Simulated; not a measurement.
# OS2La2Cu2, a composed functional: a self-consistent calculation at fixed positions

Program: an electronic-structure code (development build), plane waves with its own PAW datasets. The cell is a crystal's, with a point defect. It was generated, and needn't be a real material.

## Input

Lengths are in Å, energies in eV and positions fractional. Keys for the starting density, mixing and convergence are left out.

```yaml
crystal:
  lattice:
    - [3.902943, 0.009145, -0.015073]
    - [0.009145, 3.862332, 0.085553]
    - [-0.032126, 0.182345, 8.352473]
  atoms:
    - { symbol: O, position: [0.235072, 0.735169, 0.995967] }
    - { symbol: S, position: [0.243277, 0.244509, 0.65976] }
    - { symbol: S, position: [0.771823, 0.737042, 0.332534] }
    - { symbol: La, position: [0.24575, 0.25704, 0.147487] }
    - { symbol: La, position: [0.747903, 0.747962, 0.857232] }
    - { symbol: Cu, position: [0.249366, 0.747303, 0.501267] }
    - { symbol: Cu, position: [0.736564, 0.258411, 0.496384] }
kpoints:
  mp_grid: { grid: [3, 3, 1], shift: [0, 0, 0] }
magnetization:
  spin_polarized: false
scf:
  occupations: { method: fermi_dirac }
hamiltonian:
  pseudopotentials: { kind: paw }
  xc:
    exchange: pbe
    correlation: pbe
    exx: [{ coeff: 0.367, omega: 0.853 }, { coeff: 0.117 }]
total_charge: 1
basis:
  ecutwfc: 420
```

## Result

The hybrid ran on the mesh above. Its free energy and density were then corrected to a 5×5×2 mesh, by adding the change that a PBE run showed between the two meshes.

- Free energy: -28152.9920 eV per cell, -4021.8560 eV per atom (its zero depends on the PAW datasets)
- Valence electrons: 77
- k-points at the start of the run: 5
- Spin: not polarised

Electrons near each atom are the smooth valence density's integral over a sphere (radii in Å: O 0.95, S 1.32, La 1.40, Cu 1.40). The spheres may overlap, only waves up to 11 Å⁻¹ are summed, and the values aren't ionic charges.

| Atom | Electrons |
|---|---|
| O 1 | 5.82 |
| S 2 | 5.43 |
| S 3 | 5.44 |
| La 4 | 8.16 |
| La 5 | 8.18 |
| Cu 6 | 18.72 |
| Cu 7 | 18.72 |

Long-wave Fourier components of the smooth valence density, as its integral over the cell times exp(-iG·r), in electrons:

| h k l | d, Å | Re | Im |
|---|---|---|---|
| 0 0 1 | 8.346 | -24.8 | -0.42 |
| 0 0 2 | 4.173 | 31.2 | 0.67 |
| 1 0 0 | 3.903 | -0.05 | -5.22 |
| 0 1 0 | 3.860 | -2.09 | 5.12 |
| 0 1 1 | 3.563 | -2.37 | 5.69 |
| 1 0 -1 | 3.546 | 3.16 | -4.20 |
| 1 0 1 | 3.525 | -0.20 | -5.01 |
| 0 1 -1 | 3.446 | 3.29 | 4.66 |
| 0 1 2 | 2.898 | -12.3 | 4.30 |
| 1 0 -2 | 2.862 | 11.0 | -4.47 |
| 1 0 2 | 2.839 | -12.8 | -4.43 |
| 0 0 3 | 2.782 | -25.8 | 0.35 |
| 0 1 -2 | 2.773 | 8.69 | 4.53 |
| 1 1 0 | 2.751 | 21.2 | 1.47 |

This state isn't known to be the ground state.
